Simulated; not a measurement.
# P4Cu6K6, PBE: a self-consistent calculation at fixed positions

Program: an electronic-structure code (development build), plane waves with its own PAW datasets. The cell is disordered. It was generated, and needn't be a real material.

## Input

Lengths are in Å, energies in eV and positions fractional. Keys for the starting density, mixing and convergence are left out.

```yaml
crystal:
  lattice:
    - [7.344183, -0.482321, -0.972843]
    - [0.581077, 6.870741, 1.127501]
    - [0.166634, -1.188803, 7.613596]
  atoms:
    - { symbol: P, position: [0.976939, 0.454927, 0.228926] }
    - { symbol: P, position: [0.439147, 0.251856, 0.431001] }
    - { symbol: P, position: [0.429237, 0.756496, 0.757846] }
    - { symbol: P, position: [0.603168, 0.545348, 0.936911] }
    - { symbol: Cu, position: [0.380644, 0.689328, 0.172214] }
    - { symbol: Cu, position: [0.653379, 0.468415, 0.28151] }
    - { symbol: Cu, position: [0.007857, 0.672769, 0.624165] }
    - { symbol: Cu, position: [0.673159, 0.526735, 0.618867] }
    - { symbol: Cu, position: [0.222542, 0.538693, 0.88992] }
    - { symbol: Cu, position: [0.332437, 0.577255, 0.490141] }
    - { symbol: K, position: [0.919847, 0.790389, 0.987512] }
    - { symbol: K, position: [0.586215, 0.064032, 0.144755] }
    - { symbol: K, position: [0.151947, 0.959834, 0.367641] }
    - { symbol: K, position: [0.314267, 0.149424, 0.763679] }
    - { symbol: K, position: [0.893663, 0.278588, 0.890417] }
    - { symbol: K, position: [0.697523, 0.962332, 0.582447] }
kpoints:
  mp_grid: { grid: [3, 3, 3], shift: [0.0, 0.0, 0.5] }
magnetization:
  spin_polarized: false
scf:
  occupations: { method: fermi_dirac }
  lower_state_search: "off"
hamiltonian:
  pseudopotentials: { kind: paw }
  xc: pbe
basis:
  ecutwfc: 420
```

## Result

- Free energy: -51994.6832 eV per cell, -3249.6677 eV per atom (its zero depends on the PAW datasets)
- Energy extrapolated to zero smearing: -51994.5533 eV per cell
- Valence electrons: 188
- k-points at the start of the run: 14
- Spin: not polarised

Electrons near each atom are the smooth valence density's integral over a sphere (radii in Å: P 1.39, Cu 1.40, K 1.40). The spheres may overlap, only waves up to 11 Å⁻¹ are summed, and the values aren't ionic charges.

| Atom | Electrons |
|---|---|
| P 1 | 4.09 |
| P 2 | 4.38 |
| P 3 | 4.48 |
| P 4 | 4.42 |
| Cu 5 | 18.26 |
| Cu 6 | 18.36 |
| Cu 7 | 18.20 |
| Cu 8 | 18.31 |
| Cu 9 | 18.33 |
| Cu 10 | 18.35 |
| K 11 | 7.95 |
| K 12 | 7.89 |
| K 13 | 7.89 |
| K 14 | 7.92 |
| K 15 | 7.94 |
| K 16 | 7.94 |

Long-wave Fourier components of the smooth valence density, as its integral over the cell times exp(-iG·r), in electrons:

| h k l | d, Å | Re | Im |
|---|---|---|---|
| 0 0 1 | 7.670 | -17.3 | 6.87 |
| 1 0 0 | 7.388 | -21.6 | -9.69 |
| 0 1 0 | 6.987 | -64.7 | 39.1 |
| 1 0 -1 | 5.603 | 4.25 | -32.5 |
| 0 1 1 | 5.189 | 8.68 | -14.2 |
| 0 1 -1 | 5.141 | 14.5 | -2.90 |
| 1 -1 0 | 5.081 | -6.87 | -1.71 |
| 1 0 1 | 5.078 | 9.81 | 17.8 |
| 1 1 0 | 5.072 | 32.4 | 8.11 |
| 1 -1 -1 | 4.388 | -16.4 | 22.9 |
| 1 1 -1 | 4.353 | 13.6 | 29.5 |
| 1 1 1 | 4.117 | -27.7 | -26.4 |
| 1 -1 1 | 4.098 | -11.3 | 24.9 |
| 0 0 2 | 3.835 | -2.96 | -14.9 |

This state isn't known to be the ground state.
